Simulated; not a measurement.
# Re2Ag2Sr, r2SCAN: a self-consistent calculation at fixed positions

Program: an electronic-structure code (development build), plane waves with its own PAW datasets. The cell is a known structure type with other elements put in, at an estimated volume. It was generated, and needn't be a real material.

## Input

Lengths are in Å, energies in eV and positions fractional. Keys for the starting density, mixing and convergence are left out.

```yaml
crystal:
  lattice:
    - [0.0, 4.40327649, 0.0]
    - [4.40327649, 0.0, 0.0]
    - [2.20163825, 2.20163825, -5.36804008]
  atoms:
    - { symbol: Re, position: [0.386, 0.386, 0.228] }
    - { symbol: Re, position: [0.614, 0.614, 0.772] }
    - { symbol: Ag, position: [0.75, 0.25, 0.5] }
    - { symbol: Ag, position: [0.25, 0.75, 0.5] }
    - { symbol: Sr, position: [0.0, 0.0, 0.0] }
kpoints:
  mp_grid: { grid: [5, 5, 4], shift: [0.5, 0.5, 0.5] }
magnetization:
  spin_polarized: false
scf:
  occupations: { method: gaussian, width: 0.1066 }
  lower_state_search: "off"
hamiltonian:
  pseudopotentials: { kind: paw }
  xc: r2scan
basis:
  ecutwfc: 500
```

## Result

- Free energy: -40519.8280 eV per cell, -8103.9656 eV per atom (its zero depends on the PAW datasets)
- Energy extrapolated to zero smearing: -40519.8160 eV per cell
- Valence electrons: 78
- k-points at the start of the run: 30
- Spin: not polarised

Electrons near each atom are the smooth valence density's integral over a sphere (radii in Å: Re 1.40, Ag 1.40, Sr 1.40). The spheres may overlap, only waves up to 11 Å⁻¹ are summed, and the values aren't ionic charges.

| Atom | Electrons |
|---|---|
| Re 1 | 13.64 |
| Re 2 | 13.64 |
| Ag 3 | 18.36 |
| Ag 4 | 18.36 |
| Sr 5 | 8.10 |

Long-wave Fourier components of the smooth valence density, as its integral over the cell times exp(-iG·r), in electrons:

| h k l | d, Å | Re | Im |
|---|---|---|---|
| 0 0 1 | 5.368 | -22.0 | 0.00 |
| 0 1 1 | 4.074 | -9.85 | 0.00 |
| 1 0 1 | 4.074 | -9.85 | 0.00 |
| 0 1 0 | 4.074 | -9.85 | 0.00 |
| 1 0 0 | 4.074 | -9.85 | 0.00 |
| 1 1 1 | 3.114 | -4.08 | 0.00 |
| 1 -1 0 | 3.114 | -4.07 | 0.00 |
| 0 1 2 | 2.777 | 12.3 | 0.00 |
| 0 1 -1 | 2.777 | 12.3 | 0.00 |
| 1 0 2 | 2.777 | 12.3 | 0.00 |
| 1 0 -1 | 2.777 | 12.3 | 0.00 |
| 1 1 0 | 2.693 | 29.2 | 0.00 |
| 1 1 2 | 2.693 | 29.2 | 0.00 |
| 1 -1 1 | 2.693 | 29.2 | 0.00 |

This state isn't known to be the ground state.
